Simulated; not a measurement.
# O8Cd2Mo2, r2SCAN: a self-consistent calculation at fixed positions

Program: an electronic-structure code (development build), plane waves with its own PAW datasets. The cell is a slab in vacuum. It was generated, and needn't be a real material.

## Input

Lengths are in Å, energies in eV and positions fractional. Keys for the starting density, mixing and convergence are left out.

```yaml
crystal:
  lattice:
    - [5.293767, 0.0, 0.0]
    - [2.627958, 6.339823, 0.0]
    - [0.0, 0.0, 21.23786576]
  atoms:
    - { symbol: O, position: [0.304022, 0.876512, 0.43213145] }
    - { symbol: O, position: [0.188748, 0.344491, 0.40022854] }
    - { symbol: O, position: [0.693838, 0.120064, 0.59346669] }
    - { symbol: O, position: [0.385537, 0.505544, 0.51330978] }
    - { symbol: O, position: [0.825624, 0.858933, 0.4935993] }
    - { symbol: O, position: [0.94948, 0.401078, 0.52364348] }
    - { symbol: O, position: [0.287454, 0.955759, 0.55396418] }
    - { symbol: O, position: [0.750038, 0.224172, 0.40809455] }
    - { symbol: Cd, position: [0.427553, 0.152267, 0.48526258] }
    - { symbol: Cd, position: [0.720186, 0.569702, 0.43303868] }
    - { symbol: Mo, position: [0.839493, 0.328594, 0.59977146] }
    - { symbol: Mo, position: [0.110216, 0.750931, 0.54545115] }
kpoints:
  mp_grid: { grid: [4, 3, 1], shift: [0.0, 0.5, 0.0] }
magnetization:
  spin_polarized: false
scf:
  occupations: { method: fermi_dirac }
  lower_state_search: "off"
hamiltonian:
  pseudopotentials: { kind: paw }
  xc: r2scan
efield:
  axis: 3
  dipole_correction: true
basis:
  ecutwfc: 500
```

## Result

- Free energy: -31000.0800 eV per cell, -2583.3400 eV per atom (its zero depends on the PAW datasets)
- Energy extrapolated to zero smearing: -30999.8667 eV per cell
- Valence electrons: 116
- k-points at the start of the run: 7
- Spin: not polarised

Electrons near each atom are the smooth valence density's integral over a sphere (radii in Å: O 0.95, Cd 1.40, Mo 1.40). The spheres may overlap, only waves up to 11 Å⁻¹ are summed, and the values aren't ionic charges.

| Atom | Electrons |
|---|---|
| O 1 | 5.29 |
| O 2 | 5.26 |
| O 3 | 5.56 |
| O 4 | 5.59 |
| O 5 | 5.66 |
| O 6 | 5.62 |
| O 7 | 5.53 |
| O 8 | 5.23 |
| Cd 9 | 18.49 |
| Cd 10 | 18.41 |
| Mo 11 | 12.72 |
| Mo 12 | 12.99 |

Long-wave Fourier components of the smooth valence density, as its integral over the cell times exp(-iG·r), in electrons:

| h k l | d, Å | Re | Im |
|---|---|---|---|
| 0 0 1 | 21.238 | -106 | -0.92 |
| 0 0 2 | 10.619 | 79.0 | 2.48 |
| 0 0 3 | 7.079 | -44.6 | -4.51 |
| 0 1 0 | 6.340 | -6.41 | -13.1 |
| 0 1 1 | 6.075 | 7.31 | 15.0 |
| 0 1 -1 | 6.075 | 2.40 | 5.19 |
| 0 1 2 | 5.444 | -4.28 | -11.3 |
| 0 1 -2 | 5.444 | 2.65 | 5.83 |
| 0 0 4 | 5.309 | 13.4 | 6.06 |
| 1 0 0 | 4.890 | -3.86 | 9.14 |
| 1 1 0 | 4.880 | -3.23 | -8.60 |
| 1 0 1 | 4.766 | 4.48 | 0.14 |
| 1 0 -1 | 4.766 | 5.09 | -12.7 |
| 1 1 1 | 4.756 | 0.45 | 14.5 |

This state isn't known to be the ground state.
